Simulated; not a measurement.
# Ru2TbGe2, PBE: a self-consistent calculation at fixed positions

Program: an electronic-structure code (development build), plane waves with its own PAW datasets. The cell is a known structure type with other elements put in, at an estimated volume. It was generated, and needn't be a real material.

## Input

Lengths are in Å, energies in eV and positions fractional. Keys for the starting density, mixing and convergence are left out.

```yaml
crystal:
  lattice:
    - [0.0, 4.12451648, 0.0]
    - [4.12451648, 0.0, 0.0]
    - [2.06225824, 2.06225824, -4.97067732]
  atoms:
    - { symbol: Ru, position: [0.75, 0.25, 0.5] }
    - { symbol: Ru, position: [0.25, 0.75, 0.5] }
    - { symbol: Tb, position: [0.0, 0.0, 0.0] }
    - { symbol: Ge, position: [0.372, 0.372, 0.256] }
    - { symbol: Ge, position: [0.628, 0.628, 0.744] }
kpoints:
  mp_grid: { grid: [5, 5, 4], shift: [0.0, 0.0, 0.0] }
magnetization:
  spin_polarized: true
scf:
  occupations: { method: fermi_dirac, width: 0.0992 }
hamiltonian:
  pseudopotentials: { kind: paw }
  xc: pbe
basis:
  ecutwfc: 420
```

## Result

- Free energy: -30294.0757 eV per cell, -6058.8151 eV per atom (its zero depends on the PAW datasets)
- Energy extrapolated to zero smearing: -30293.9530 eV per cell
- Valence electrons: 79
- k-points at the start of the run: 33
- Spin: collinear
- Total spin moment of the cell: about 6.0 μB

Electrons near each atom are the smooth valence density's integral over a sphere (radii in Å: Ru 1.40, Tb 1.40, Ge 1.40). The spheres may overlap, only waves up to 11 Å⁻¹ are summed, and the values aren't ionic charges. The spin moments are the program's own, from other spheres that don't overlap.

| Atom | Electrons | Spin moment, μB |
|---|---|---|
| Ru 1 | 15.51 | 0.02 |
| Ru 2 | 15.51 | 0.02 |
| Tb 3 | 16.79 | 5.87 |
| Ge 4 | 13.68 | 0.00 |
| Ge 5 | 13.68 | 0.00 |

Long-wave Fourier components of the smooth valence density, as its integral over the cell times exp(-iG·r), in electrons:

| h k l | d, Å | Re | Im |
|---|---|---|---|
| 0 0 1 | 4.971 | -12.0 | 0.00 |
| 0 1 0 | 3.810 | -1.61 | 0.00 |
| 0 1 1 | 3.810 | -1.61 | 0.00 |
| 1 0 0 | 3.810 | -1.61 | 0.00 |
| 1 0 1 | 3.810 | -1.61 | 0.00 |
| 1 1 1 | 2.917 | 11.4 | 0.00 |
| 1 -1 0 | 2.917 | 11.4 | 0.00 |
| 0 1 2 | 2.583 | 23.3 | 0.00 |
| 0 1 -1 | 2.583 | 23.3 | 0.00 |
| 1 0 2 | 2.583 | 23.3 | 0.00 |
| 1 0 -1 | 2.583 | 23.3 | 0.00 |
| 1 1 0 | 2.515 | 25.2 | 0.00 |
| 1 1 2 | 2.515 | 25.2 | 0.00 |
| 1 -1 1 | 2.515 | 25.2 | 0.00 |

This state isn't known to be the ground state. An open f shell has many self-consistent states, and a run often ends in a higher one.
